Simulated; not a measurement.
# Ca2In4P4, PBE: a self-consistent calculation at fixed positions

Program: an electronic-structure code (development build), plane waves with its own PAW datasets. The cell matches entry 2017323 of the Crystallography Open Database, at 1.048 times its volume per atom.

## Input

Lengths are in Å, energies in eV and positions fractional. Keys for the starting density, mixing and convergence are left out.

```yaml
crystal:
  lattice:
    - [2.042626, 3.537928, 0.0]
    - [-2.042626, 3.537928, 0.0]
    - [0.0, 0.0, 17.681767]
  atoms:
    - { symbol: Ca, position: [0.0, 0.0, 0.5] }
    - { symbol: Ca, position: [0.0, 0.0, 0.0] }
    - { symbol: In, position: [0.6667, 0.6666, 0.32934] }
    - { symbol: In, position: [0.3334, 0.3333, 0.82934] }
    - { symbol: In, position: [0.6667, 0.6666, 0.17066] }
    - { symbol: In, position: [0.3333, 0.3333, 0.67066] }
    - { symbol: P, position: [0.3333, 0.3334, 0.39679] }
    - { symbol: P, position: [0.6666, 0.6667, 0.89679] }
    - { symbol: P, position: [0.3333, 0.3334, 0.10321] }
    - { symbol: P, position: [0.6667, 0.6667, 0.60321] }
kpoints:
  mp_grid: { grid: [5, 5, 1], shift: [0.0, 0.0, 0.5] }
magnetization:
  spin_polarized: false
scf:
  occupations: { method: fermi_dirac }
  lower_state_search: "off"
hamiltonian:
  pseudopotentials: { kind: paw }
  xc: pbe
basis:
  ecutwfc: 420
```

## Result

- Free energy: -29053.9389 eV per cell, -2905.3939 eV per atom (its zero depends on the PAW datasets)
- Energy extrapolated to zero smearing: -29053.9387 eV per cell
- Valence electrons: 92
- k-points at the start of the run: 9
- Spin: not polarised

Electrons near each atom are the smooth valence density's integral over a sphere (radii in Å: Ca 1.40, In 1.40, P 1.39). The spheres may overlap, only waves up to 11 Å⁻¹ are summed, and the values aren't ionic charges.

| Atom | Electrons |
|---|---|
| Ca 1 | 8.42 |
| Ca 2 | 8.42 |
| In 3 | 11.47 |
| In 4 | 11.47 |
| In 5 | 11.47 |
| In 6 | 11.47 |
| P 7 | 4.52 |
| P 8 | 4.52 |
| P 9 | 4.52 |
| P 10 | 4.52 |

Long-wave Fourier components of the smooth valence density, as its integral over the cell times exp(-iG·r), in electrons:

| h k l | d, Å | Re | Im |
|---|---|---|---|
| 0 0 2 | 8.841 | -3.05 | 0.00 |
| 0 0 4 | 4.420 | -12.4 | 0.00 |
| 0 1 0 | 3.538 | -9.64 | 0.00 |
| 1 0 0 | 3.538 | -9.63 | 0.00 |
| 1 1 0 | 3.538 | -9.63 | 0.00 |
| 0 1 1 | 3.469 | 20.7 | 0.01 |
| 0 1 -1 | 3.469 | -20.7 | -0.01 |
| 1 0 1 | 3.469 | 20.7 | 0.00 |
| 1 0 -1 | 3.469 | -20.7 | 0.01 |
| 1 1 1 | 3.469 | -20.7 | 0.00 |
| 1 1 -1 | 3.469 | 20.7 | 0.01 |
| 0 1 2 | 3.285 | 19.7 | 0.00 |
| 0 1 -2 | 3.285 | 19.7 | 0.00 |
| 1 0 2 | 3.285 | 19.7 | -0.01 |

This state isn't known to be the ground state.
